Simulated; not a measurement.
# F6KRb2Tl2Sb, PBEsol: a self-consistent calculation at fixed positions

Program: an electronic-structure code (development build), plane waves with its own PAW datasets. The cell is a stack of two films. It was generated, and needn't be a real material.

## Input

Lengths are in Å, energies in eV and positions fractional. Keys for the starting density, mixing and convergence are left out.

```yaml
crystal:
  lattice:
    - [6.066726, -0.120804, 0.040792]
    - [3.137982, -5.296702, 0.076532]
    - [0.059715, -0.09489, 8.680447]
  atoms:
    - { symbol: F, position: [0.607718, 0.353247, 0.466309] }
    - { symbol: F, position: [0.962587, 0.115835, 0.102753] }
    - { symbol: F, position: [0.960004, 0.708629, 0.093552] }
    - { symbol: F, position: [0.659259, 0.811194, 0.445953] }
    - { symbol: F, position: [0.12414, 0.825216, 0.46573] }
    - { symbol: F, position: [0.557209, 0.169763, 0.102881] }
    - { symbol: K, position: [0.517961, 0.626779, 0.634239] }
    - { symbol: Rb, position: [0.158736, 0.338703, 0.448016] }
    - { symbol: Rb, position: [0.458474, 0.663972, 0.077619] }
    - { symbol: Tl, position: [0.788836, 0.0121, 0.275045] }
    - { symbol: Tl, position: [0.878257, 0.990442, 0.811267] }
    - { symbol: Sb, position: [0.119017, 0.339536, 0.904412] }
kpoints:
  mp_grid: { grid: [4, 4, 2], shift: [0.0, 0.0, 0.0] }
magnetization:
  spin_polarized: false
scf:
  occupations: { method: fermi_dirac }
  lower_state_search: "off"
hamiltonian:
  pseudopotentials: { kind: paw }
  xc: pbesol
basis:
  ecutwfc: 420
```

## Result

- Free energy: -41754.3673 eV per cell, -3479.5306 eV per atom (its zero depends on the PAW datasets)
- Energy extrapolated to zero smearing: -41754.3183 eV per cell
- Valence electrons: 110
- k-points at the start of the run: 20
- Spin: not polarised

Electrons near each atom are the smooth valence density's integral over a sphere (radii in Å: F 0.96, K 1.40, Rb 1.40, Tl 1.40, Sb 1.40). The spheres may overlap, only waves up to 11 Å⁻¹ are summed, and the values aren't ionic charges.

| Atom | Electrons |
|---|---|
| F 1 | 6.67 |
| F 2 | 6.68 |
| F 3 | 6.64 |
| F 4 | 6.64 |
| F 5 | 6.62 |
| F 6 | 6.73 |
| K 7 | 8.04 |
| Rb 8 | 7.45 |
| Rb 9 | 7.46 |
| Tl 10 | 11.45 |
| Tl 11 | 11.13 |
| Sb 12 | 12.85 |

Long-wave Fourier components of the smooth valence density, as its integral over the cell times exp(-iG·r), in electrons:

| h k l | d, Å | Re | Im |
|---|---|---|---|
| 0 0 1 | 8.678 | 4.74 | -10.2 |
| 1 1 0 | 5.338 | 8.68 | 15.3 |
| 0 1 0 | 5.232 | 9.72 | -2.31 |
| 1 0 0 | 5.158 | 11.4 | 12.6 |
| 1 1 1 | 4.593 | 6.10 | 1.55 |
| 0 1 1 | 4.524 | 5.14 | -19.6 |
| 1 1 -1 | 4.503 | -16.6 | 5.38 |
| 0 1 -1 | 4.439 | 2.79 | -1.02 |
| 1 0 1 | 4.435 | 23.3 | 0.49 |
| 1 0 -1 | 4.433 | 5.14 | -6.02 |
| 0 0 2 | 4.339 | 18.4 | 3.47 |
| 1 1 2 | 3.405 | -9.96 | -22.6 |
| 0 1 2 | 3.376 | -4.95 | 3.12 |
| 1 1 -2 | 3.331 | -1.80 | 5.53 |

This state isn't known to be the ground state.
